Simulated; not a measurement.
# Au4, a composed functional: a self-consistent calculation at fixed positions

Program: an electronic-structure code (development build), plane waves with its own PAW datasets. The cell is a known structure type with other elements put in, then strained and with its atoms displaced. It was generated, and needn't be a real material.

## Input

Lengths are in Å, energies in eV and positions fractional. Keys for the starting density, mixing and convergence are left out.

```yaml
crystal:
  lattice:
    - [3.826716, -0.033266, -0.007165]
    - [-0.033266, 3.840242, -0.014181]
    - [-0.007165, -0.014181, 3.850834]
  atoms:
    - { symbol: Au, position: [0.934542, 0.491723, 0.487592] }
    - { symbol: Au, position: [0.52708, 0.019285, 0.464733] }
    - { symbol: Au, position: [0.48713, 0.50895, 0.024241] }
    - { symbol: Au, position: [0.020591, 0.992596, 0.969441] }
kpoints:
  mp_grid: { grid: [5, 5, 5], shift: [0.0, 0.0, 0.0] }
magnetization:
  spin_polarized: false
scf:
  occupations: { method: fermi_dirac, width: 0.081 }
  lower_state_search: "off"
hamiltonian:
  pseudopotentials: { kind: paw }
  xc: { exchange: r2scan, correlation: pbe }
basis:
  ecutwfc: 500
```

## Result

- Free energy: -52643.9995 eV per cell, -13160.9999 eV per atom (its zero depends on the PAW datasets)
- Energy extrapolated to zero smearing: -52643.9792 eV per cell
- Valence electrons: 76
- k-points at the start of the run: 63
- Spin: not polarised

Electrons near each atom are the smooth valence density's integral over a sphere (radii in Å: Au 1.40). The spheres may overlap, only waves up to 11 Å⁻¹ are summed, and the values aren't ionic charges.

| Atom | Electrons |
|---|---|
| Au 1 | 18.47 |
| Au 2 | 18.47 |
| Au 3 | 18.41 |
| Au 4 | 18.32 |

Long-wave Fourier components of the smooth valence density, as its integral over the cell times exp(-iG·r), in electrons:

| h k l | d, Å | Re | Im |
|---|---|---|---|
| 0 0 1 | 3.851 | -0.03 | -3.62 |
| 0 1 0 | 3.840 | -0.07 | -0.98 |
| 1 0 0 | 3.826 | -1.03 | 5.02 |
| 1 -1 0 | 2.734 | 0.45 | -3.67 |
| 0 1 -1 | 2.729 | 0.57 | 0.74 |
| 1 0 -1 | 2.719 | -0.48 | -13.4 |
| 1 0 1 | 2.709 | 1.24 | -3.03 |
| 0 1 1 | 2.709 | -0.10 | 5.04 |
| 1 1 0 | 2.687 | 1.53 | -2.30 |
| 1 -1 1 | 2.232 | 32.7 | 5.00 |
| 1 -1 -1 | 2.227 | 32.0 | -0.54 |
| 1 1 -1 | 2.212 | 31.1 | -1.75 |
| 1 1 1 | 2.196 | 31.5 | 3.51 |
| 0 0 2 | 1.925 | 25.0 | 4.37 |

This state isn't known to be the ground state.
